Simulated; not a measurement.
# Pt4La4In4, revPBE: a self-consistent calculation at fixed positions

Program: an electronic-structure code (development build), plane waves with its own PAW datasets. The cell is a known structure type with other elements put in, then strained and with its atoms displaced. It was generated, and needn't be a real material.

## Input

Lengths are in Å, energies in eV and positions fractional. Keys for the starting density, mixing and convergence are left out.

```yaml
crystal:
  lattice:
    - [7.661133, -0.023963, -0.077049]
    - [-0.014774, 4.511154, -0.037208]
    - [-0.082046, -0.064266, 7.727143]
  atoms:
    - { symbol: Pt, position: [0.70735, 0.220917, 0.58484] }
    - { symbol: Pt, position: [0.803923, 0.760975, 0.093172] }
    - { symbol: Pt, position: [0.209855, 0.220818, 0.896746] }
    - { symbol: Pt, position: [0.287625, 0.765111, 0.405541] }
    - { symbol: La, position: [0.478994, 0.252164, 0.197594] }
    - { symbol: La, position: [0.964522, 0.741795, 0.709215] }
    - { symbol: La, position: [0.012468, 0.240545, 0.315681] }
    - { symbol: La, position: [0.52435, 0.681464, 0.823938] }
    - { symbol: In, position: [0.804156, 0.266131, 0.942903] }
    - { symbol: In, position: [0.686084, 0.779464, 0.41172] }
    - { symbol: In, position: [0.309372, 0.243414, 0.583393] }
    - { symbol: In, position: [0.172935, 0.74904, 0.050884] }
kpoints:
  mp_grid: { grid: [3, 4, 3], shift: [0.5, 0.5, 0.5] }
magnetization:
  spin_polarized: false
scf:
  occupations: { method: fermi_dirac }
  lower_state_search: "off"
hamiltonian:
  pseudopotentials: { kind: paw }
  xc: revpbe
basis:
  ecutwfc: 420
```

## Result

- Free energy: -97581.8130 eV per cell, -8131.8178 eV per atom (its zero depends on the PAW datasets)
- Energy extrapolated to zero smearing: -97581.6807 eV per cell
- Valence electrons: 168
- k-points at the start of the run: 18
- Spin: not polarised

Electrons near each atom are the smooth valence density's integral over a sphere (radii in Å: Pt 1.40, La 1.40, In 1.40). The spheres may overlap, only waves up to 11 Å⁻¹ are summed, and the values aren't ionic charges.

| Atom | Electrons |
|---|---|
| Pt 1 | 17.15 |
| Pt 2 | 17.22 |
| Pt 3 | 17.17 |
| Pt 4 | 17.06 |
| La 5 | 8.29 |
| La 6 | 8.32 |
| La 7 | 8.29 |
| La 8 | 8.32 |
| In 9 | 11.88 |
| In 10 | 11.86 |
| In 11 | 11.80 |
| In 12 | 11.82 |

Long-wave Fourier components of the smooth valence density, as its integral over the cell times exp(-iG·r), in electrons:

| h k l | d, Å | Re | Im |
|---|---|---|---|
| 0 0 1 | 7.725 | 2.08 | 0.12 |
| 1 0 0 | 7.660 | 1.82 | 1.51 |
| 1 0 -1 | 5.497 | 17.5 | 0.52 |
| 1 0 1 | 5.384 | 18.5 | 0.61 |
| 0 1 0 | 4.511 | 5.91 | -0.33 |
| 0 1 -1 | 3.924 | -27.9 | 4.99 |
| 1 -1 0 | 3.898 | 4.45 | -3.46 |
| 1 1 0 | 3.876 | -1.69 | 2.51 |
| 0 1 1 | 3.867 | 19.3 | 0.47 |
| 0 0 2 | 3.863 | 25.9 | 4.62 |
| 2 0 0 | 3.830 | -48.5 | 0.36 |
| 1 1 -1 | 3.499 | -9.20 | -1.47 |
| 1 -1 1 | 3.486 | 16.0 | -2.89 |
| 1 0 -2 | 3.478 | -18.6 | 2.56 |

This state isn't known to be the ground state.
